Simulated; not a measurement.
# Mn2VGa, LDA: a self-consistent calculation at fixed positions

Program: an electronic-structure code (development build), plane waves with its own PAW datasets. The cell is a known structure type with other elements put in, at an estimated volume. It was generated, and needn't be a real material.

## Input

Lengths are in Å, energies in eV and positions fractional. Keys for the starting density, mixing and convergence are left out.

```yaml
crystal:
  lattice:
    - [3.80894212, 0.0, 0.0]
    - [0.0, 3.80894212, 0.0]
    - [0.0, 0.0, 3.80894212]
  atoms:
    - { symbol: Mn, position: [0.0, 0.0, 0.0], spin: 4.39, spin_axis: [0.05336, -0.88227, 0.46771] }
    - { symbol: Mn, position: [0.0, 0.5, 0.5], spin: 4.39, spin_axis: [0.8291, -0.54601, 0.1203] }
    - { symbol: V, position: [0.5, 0.0, 0.5] }
    - { symbol: Ga, position: [0.5, 0.5, 0.0] }
kpoints:
  mp_grid: { grid: [5, 5, 5], shift: [0.5, 0.5, 0.5] }
magnetization:
  noncollinear: true
  spin_orbit: false
scf:
  occupations: { method: methfessel_paxton, width: 0.2868 }
hamiltonian:
  pseudopotentials: { kind: paw }
  xc: lda
basis:
  ecutwfc: 420
```

## Result

The moments were held by a constraint that the input above leaves out: spin_locking {"lock_directions": true}.

- Free energy: -14249.5723 eV per cell, -3562.3931 eV per atom (its zero depends on the PAW datasets)
- Energy extrapolated to zero smearing: -14249.5744 eV per cell
- Valence electrons: 56
- k-points at the start of the run: 18
- Spin: spinor wavefunctions
- Total spin moment of the cell: about (1.2, -2.0, 0.8) μB

Electrons near each atom are the smooth valence density's integral over a sphere (radii in Å: Mn 1.40, V 1.40, Ga 1.40). The spheres may overlap, only waves up to 11 Å⁻¹ are summed, and the values aren't ionic charges. The spin moments are the program's own, under a smooth weight round each atom that overlaps its neighbours', so an atom can show some of a neighbour's spin and they needn't add up to the total.

| Atom | Electrons | Spin moment (x, y, z), μB |
|---|---|---|
| Mn 1 | 14.63 | 0.11, -1.72, 0.91 |
| Mn 2 | 14.63 | 1.61, -1.07, 0.24 |
| V 3 | 12.30 | -0.51, 0.83, -0.34 |
| Ga 4 | 12.39 | -0.01, 0.02, -0.01 |

Long-wave Fourier components of the smooth valence density, as the integral over the cell of the density times exp(-iG·r), in electrons:

| h k l | d, Å | Re | Im |
|---|---|---|---|
| 0 0 1 | 3.809 | 0.51 | 0.00 |
| 0 1 0 | 3.809 | -0.51 | 0.00 |
| 1 0 0 | 3.809 | 3.76 | 0.00 |
| 0 1 1 | 2.693 | 3.14 | 0.00 |
| 0 1 -1 | 2.693 | 3.14 | 0.00 |
| 1 0 1 | 2.693 | -0.94 | 0.00 |
| 1 0 -1 | 2.693 | -0.94 | 0.00 |
| 1 1 0 | 2.693 | 0.94 | 0.00 |
| 1 -1 0 | 2.693 | 0.94 | 0.00 |
| 1 1 1 | 2.199 | 30.1 | 0.00 |
| 1 1 -1 | 2.199 | 30.1 | 0.00 |
| 1 -1 1 | 2.199 | 30.1 | 0.00 |
| 1 -1 -1 | 2.199 | 30.1 | 0.00 |
| 0 0 2 | 1.905 | 26.1 | 0.00 |
